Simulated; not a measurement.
# CH3Cl, PBE: a self-consistent calculation at fixed positions

Program: an electronic-structure code (development build), plane waves with its own PAW datasets. The system is an isolated atom, molecule or cluster in a periodic box.

## Input

Lengths are in Å, energies in eV and positions fractional. Keys for the starting density, mixing and convergence are left out.

```yaml
crystal:
  lattice:
    - [11.456291, 0.0, 0.0]
    - [0.0, 11.83385, 0.0]
    - [0.0, 0.0, 11.959172]
  atoms:
    - { symbol: C, position: [0.491884072, 0.514311404, 0.51948132] }
    - { symbol: H, position: [0.504303852, 0.413490429, 0.500538041] }
    - { symbol: H, position: [0.572882385, 0.532101973, 0.539806321] }
    - { symbol: Cl, position: [0.427117615, 0.586509571, 0.409157387] }
    - { symbol: H, position: [0.434430964, 0.512070206, 0.590842613] }
kpoints:
  mp_grid: { grid: [1, 1, 1], shift: [0.0, 0.0, 0.0] }
magnetization:
  spin_polarized: false
scf:
  occupations: { method: gaussian, width: 0.0263 }
  lower_state_search: "off"
hamiltonian:
  pseudopotentials: { kind: paw }
  xc: pbe
basis:
  ecutwfc: 420
```

## Result

- Free energy: -1378.6313 eV per cell, -275.7263 eV per atom (its zero depends on the PAW datasets)
- Energy extrapolated to zero smearing: -1378.6313 eV per cell
- Valence electrons: 14
- k-points at the start of the run: 1
- Spin: not polarised

Electrons near each atom are the smooth valence density's integral over a sphere (radii in Å: C 1.06, H 0.66, Cl 1.28). The spheres may overlap, only waves up to 11 Å⁻¹ are summed, and the values aren't ionic charges.

| Atom | Electrons |
|---|---|
| C 1 | 4.54 |
| H 2 | 0.74 |
| H 3 | 1.02 |
| Cl 4 | 6.38 |
| H 5 | 0.89 |

Long-wave Fourier components of the smooth valence density, as its integral over the cell times exp(-iG·r), in electrons:

| h k l | d, Å | Re | Im |
|---|---|---|---|
| 0 0 1 | 11.959 | -12.2 | -2.49 |
| 0 1 0 | 11.834 | -12.3 | 3.64 |
| 1 0 0 | 11.456 | -12.5 | -3.13 |
| 0 1 1 | 8.412 | 12.4 | -1.07 |
| 0 1 -1 | 8.412 | 9.06 | -4.80 |
| 1 0 1 | 8.273 | 9.53 | 4.56 |
| 1 0 -1 | 8.273 | 12.4 | 0.47 |
| 1 1 0 | 8.231 | 12.5 | -0.50 |
| 1 -1 0 | 8.231 | 9.60 | 5.68 |
| 1 1 1 | 6.780 | -11.1 | -1.83 |
| 1 1 -1 | 6.780 | -10.6 | 2.67 |
| 1 -1 1 | 6.780 | -5.95 | -5.32 |
| 1 -1 -1 | 6.780 | -11.1 | -3.79 |
| 0 0 2 | 5.980 | 7.82 | 3.36 |

This state isn't known to be the ground state.
